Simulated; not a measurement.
# Pb4Se2O10, PBE: a self-consistent calculation at fixed positions

Program: an electronic-structure code (development build), plane waves with its own PAW datasets. The cell is a known structure type with other elements put in, then strained and with its atoms displaced. It was generated, and needn't be a real material.

## Input

Lengths are in Å, energies in eV and positions fractional. Keys for the starting density, mixing and convergence are left out.

```yaml
crystal:
  lattice:
    - [0.04873, 5.783534, 0.126377]
    - [3.548021, -2.740236, 5.302914]
    - [3.968792, 2.804495, -5.385702]
  atoms:
    - { symbol: Pb, position: [0.347169, 0.679353, 0.027223] }
    - { symbol: Pb, position: [0.667836, 0.809112, 0.491143] }
    - { symbol: Pb, position: [0.654927, 0.331014, 0.009816] }
    - { symbol: Pb, position: [0.317398, 0.16874, 0.508524] }
    - { symbol: Se, position: [0.014363, 0.019744, 0.012727] }
    - { symbol: Se, position: [0.989304, 0.501083, 0.525693] }
    - { symbol: O, position: [0.23659, 0.008666, 0.133357] }
    - { symbol: O, position: [0.351561, 0.500051, 0.394426] }
    - { symbol: O, position: [0.768746, 0.984239, 0.862122] }
    - { symbol: O, position: [0.635167, 0.524212, 0.649193] }
    - { symbol: O, position: [0.735939, 0.810072, 0.131245] }
    - { symbol: O, position: [0.032834, 0.708082, 0.39098] }
    - { symbol: O, position: [0.264959, 0.190081, 0.868855] }
    - { symbol: O, position: [0.937499, 0.299728, 0.630625] }
    - { symbol: O, position: [0.122615, 0.756558, 0.765922] }
    - { symbol: O, position: [0.879617, 0.230977, 0.238991] }
kpoints:
  mp_grid: { grid: [4, 3, 3], shift: [0.0, 0.0, 0.0] }
magnetization:
  spin_polarized: false
scf:
  occupations: { method: fermi_dirac }
  lower_state_search: "off"
hamiltonian:
  pseudopotentials: { kind: paw }
  xc: pbe
basis:
  ecutwfc: 420
```

## Result

- Free energy: -64225.0742 eV per cell, -4014.0671 eV per atom (its zero depends on the PAW datasets)
- Energy extrapolated to zero smearing: -64225.0532 eV per cell
- Valence electrons: 148
- k-points at the start of the run: 19
- Spin: not polarised

Electrons near each atom are the smooth valence density's integral over a sphere (radii in Å: Pb 1.40, Se 1.40, O 0.95). The spheres may overlap, only waves up to 11 Å⁻¹ are summed, and the values aren't ionic charges.

| Atom | Electrons |
|---|---|
| Pb 1 | 11.85 |
| Pb 2 | 11.92 |
| Pb 3 | 11.81 |
| Pb 4 | 11.81 |
| Se 5 | 16.41 |
| Se 6 | 15.90 |
| O 7 | 5.65 |
| O 8 | 5.60 |
| O 9 | 5.55 |
| O 10 | 5.57 |
| O 11 | 5.60 |
| O 12 | 5.59 |
| O 13 | 5.66 |
| O 14 | 5.69 |
| O 15 | 5.57 |
| O 16 | 5.64 |

Long-wave Fourier components of the smooth valence density, as the integral over the cell of the density times exp(-iG·r), in electrons:

| h k l | d, Å | Re | Im |
|---|---|---|---|
| 0 0 1 | 6.303 | 0.03 | 0.16 |
| 0 1 0 | 6.037 | 1.07 | 0.71 |
| 0 1 -1 | 5.401 | 22.9 | 0.76 |
| 1 0 0 | 5.192 | 16.2 | -0.01 |
| 1 -1 1 | 5.004 | 15.4 | -1.12 |
| 1 0 1 | 4.622 | -5.34 | 0.74 |
| 1 -1 0 | 4.538 | 9.01 | -0.60 |
| 0 1 1 | 3.754 | 29.3 | -5.92 |
| 1 0 -1 | 3.587 | -2.76 | -2.72 |
| 1 1 0 | 3.524 | 3.44 | -5.60 |
| 1 -1 2 | 3.499 | 4.69 | 3.06 |
| 1 -2 1 | 3.372 | -1.26 | 3.87 |
| 0 1 -2 | 3.307 | -0.22 | -3.31 |
| 0 2 -1 | 3.190 | 1.09 | -2.09 |

This state isn't known to be the ground state.
